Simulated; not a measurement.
# Fe2Si4Er4, a composed functional: a self-consistent calculation at fixed positions

Program: an electronic-structure code (development build), plane waves with its own PAW datasets. The cell is strained, with displaced atoms. It was generated, and needn't be a real material.

## Input

Lengths are in Å, energies in eV and positions fractional. Keys for the starting density, mixing and convergence are left out.

```yaml
crystal:
  lattice:
    - [-0.040946, 3.975275, 0.005462]
    - [5.147416, -2.039329, -0.099108]
    - [-0.334129, 1.980919, -8.584294]
  atoms:
    - { symbol: Fe, position: [0.298341, 0.934413, 0.373115] }
    - { symbol: Fe, position: [0.740156, 0.078402, 0.622121] }
    - { symbol: Si, position: [0.357352, 0.264798, 0.562292] }
    - { symbol: Si, position: [0.632994, 0.737268, 0.445276] }
    - { symbol: Si, position: [0.516162, 0.853482, 0.869638] }
    - { symbol: Si, position: [0.477199, 0.14388, 0.145653] }
    - { symbol: Er, position: [0.982639, 0.654154, 0.677541] }
    - { symbol: Er, position: [0.012212, 0.355996, 0.327392] }
    - { symbol: Er, position: [0.173954, 0.270173, 0.895159] }
    - { symbol: Er, position: [0.78844, 0.726782, 0.106981] }
kpoints:
  mp_grid: { grid: [5, 4, 2], shift: [0.0, 0.0, 0.5] }
magnetization:
  spin_polarized: false
scf:
  occupations: { method: gaussian, width: 0.1292 }
  lower_state_search: "off"
hamiltonian:
  pseudopotentials: { kind: paw }
  xc: { exchange: { b88: 0.38, rpbe: 0.62 }, correlation: lyp }
basis:
  ecutwfc: 420
```

## Result

- Free energy: -59917.7892 eV per cell, -5991.7789 eV per atom (its zero depends on the PAW datasets)
- Energy extrapolated to zero smearing: -59917.4179 eV per cell
- Valence electrons: 136
- k-points at the start of the run: 20
- Spin: not polarised

Electrons near each atom are the smooth valence density's integral over a sphere (radii in Å: Fe 1.40, Si 1.40, Er 1.40). The spheres may overlap, only waves up to 11 Å⁻¹ are summed, and the values aren't ionic charges.

| Atom | Electrons |
|---|---|
| Fe 1 | 16.19 |
| Fe 2 | 16.16 |
| Si 3 | 3.85 |
| Si 4 | 3.82 |
| Si 5 | 3.57 |
| Si 6 | 3.63 |
| Er 7 | 20.24 |
| Er 8 | 20.26 |
| Er 9 | 20.14 |
| Er 10 | 20.15 |

Long-wave Fourier components of the smooth valence density, as its integral over the cell times exp(-iG·r), in electrons:

| h k l | d, Å | Re | Im |
|---|---|---|---|
| 0 0 1 | 8.591 | -9.97 | -0.32 |
| 0 1 0 | 5.126 | 1.26 | -0.34 |
| 0 1 -1 | 4.437 | -12.8 | 0.70 |
| 0 1 1 | 4.368 | -5.90 | 1.02 |
| 0 0 2 | 4.296 | -9.67 | 0.45 |
| 1 -1 1 | 3.650 | 36.3 | 2.76 |
| 1 -1 0 | 3.643 | -2.24 | 3.65 |
| 1 0 0 | 3.605 | 33.4 | 2.31 |
| 1 0 1 | 3.593 | -3.53 | 4.70 |
| 0 1 -2 | 3.322 | -25.6 | -1.17 |
| 0 1 2 | 3.264 | 44.0 | -1.57 |
| 1 -1 2 | 3.133 | -1.81 | -1.71 |
| 1 -1 -1 | 3.120 | 35.2 | 0.04 |
| 1 0 -1 | 3.108 | -1.31 | -4.16 |

This state isn't known to be the ground state.
